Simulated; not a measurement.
# CrO2H, a composed functional: a self-consistent calculation at fixed positions

Program: an electronic-structure code (development build), plane waves with its own PAW datasets. The cell is strained, with displaced atoms. It was generated, and needn't be a real material.

## Input

Lengths are in Å, energies in eV and positions fractional. Keys for the starting density, mixing and convergence are left out.

```yaml
crystal:
  lattice:
    - [3.058867, -0.034843, 0.005353]
    - [-1.559608, 2.700739, -0.023442]
    - [-1.531483, 0.875986, 4.469568]
  atoms:
    - { symbol: Cr, position: [0.968495, 0.983668, 0.994601], spin: 3.0 }
    - { symbol: O, position: [0.59431, 0.369842, 0.81518], spin: 0.0 }
    - { symbol: O, position: [0.436718, 0.574722, 0.269601], spin: 0.0 }
    - { symbol: H, position: [0.495229, 0.514688, 0.457983], spin: 0.0 }
kpoints:
  mp_grid: { grid: [4, 4, 2], shift: [0, 0, 0] }
magnetization:
  spin_polarized: true
scf:
  occupations: { method: cold, width: 0.0445 }
hamiltonian:
  pseudopotentials: { kind: paw }
  xc:
    exchange: pbe
    correlation: pbe
    exx: [{ coeff: 0.194, omega: 0.96 }, { coeff: 0.14 }]
basis:
  ecutwfc: 420
```

## Result

The hybrid ran on the mesh above. Its free energy and density were then corrected to a 7×7×4 mesh, by adding the change that a PBE run showed between the two meshes.

- Free energy: -4528.6122 eV per cell, -1132.1531 eV per atom (its zero depends on the PAW datasets)
- Valence electrons: 27
- k-points at the start of the run: 20
- Spin: collinear
- Total spin moment of the cell: about 3.0 μB

Electrons near each atom are the smooth valence density's integral over a sphere (radii in Å: Cr 1.40, O 0.95, H 0.66). The spheres may overlap, only waves up to 11 Å⁻¹ are summed, and the values aren't ionic charges. The spin moments are the program's own, from other spheres that don't overlap.

| Atom | Electrons | Spin moment, μB |
|---|---|---|
| Cr 1 | 13.75 | 2.40 |
| O 2 | 5.79 | 0.00 |
| O 3 | 6.02 | 0.00 |
| H 4 | 1.46 | 0.00 |

Long-wave Fourier components of the smooth valence density, as the integral over the cell of the density times exp(-iG·r), in electrons:

| h k l | d, Å | Re | Im |
|---|---|---|---|
| 0 0 1 | 4.479 | 12.0 | -0.24 |
| 0 1 0 | 2.639 | 1.47 | -0.25 |
| 1 -1 -1 | 2.626 | 1.07 | 0.61 |
| 1 0 0 | 2.580 | 0.61 | 2.34 |
| 1 -1 0 | 2.501 | 11.7 | -0.07 |
| 0 1 1 | 2.478 | 12.2 | 0.83 |
| 1 0 -1 | 2.454 | 11.0 | 1.66 |
| 0 0 2 | 2.239 | 1.86 | 4.16 |
| 0 1 -1 | 2.112 | 3.15 | -1.69 |
| 1 -1 -2 | 2.086 | 3.17 | -1.11 |
| 1 0 1 | 2.067 | 3.48 | 3.12 |
| 1 -1 1 | 1.909 | 10.7 | -2.16 |
| 1 0 -2 | 1.885 | 10.8 | 3.31 |
| 0 1 2 | 1.884 | 10.7 | -0.97 |

This state isn't known to be the ground state. The atoms' spin moments are those before the correction to the finer mesh. A hybrid can settle in a wrong state on a partly filled d or f shell, so these values are doubtful.
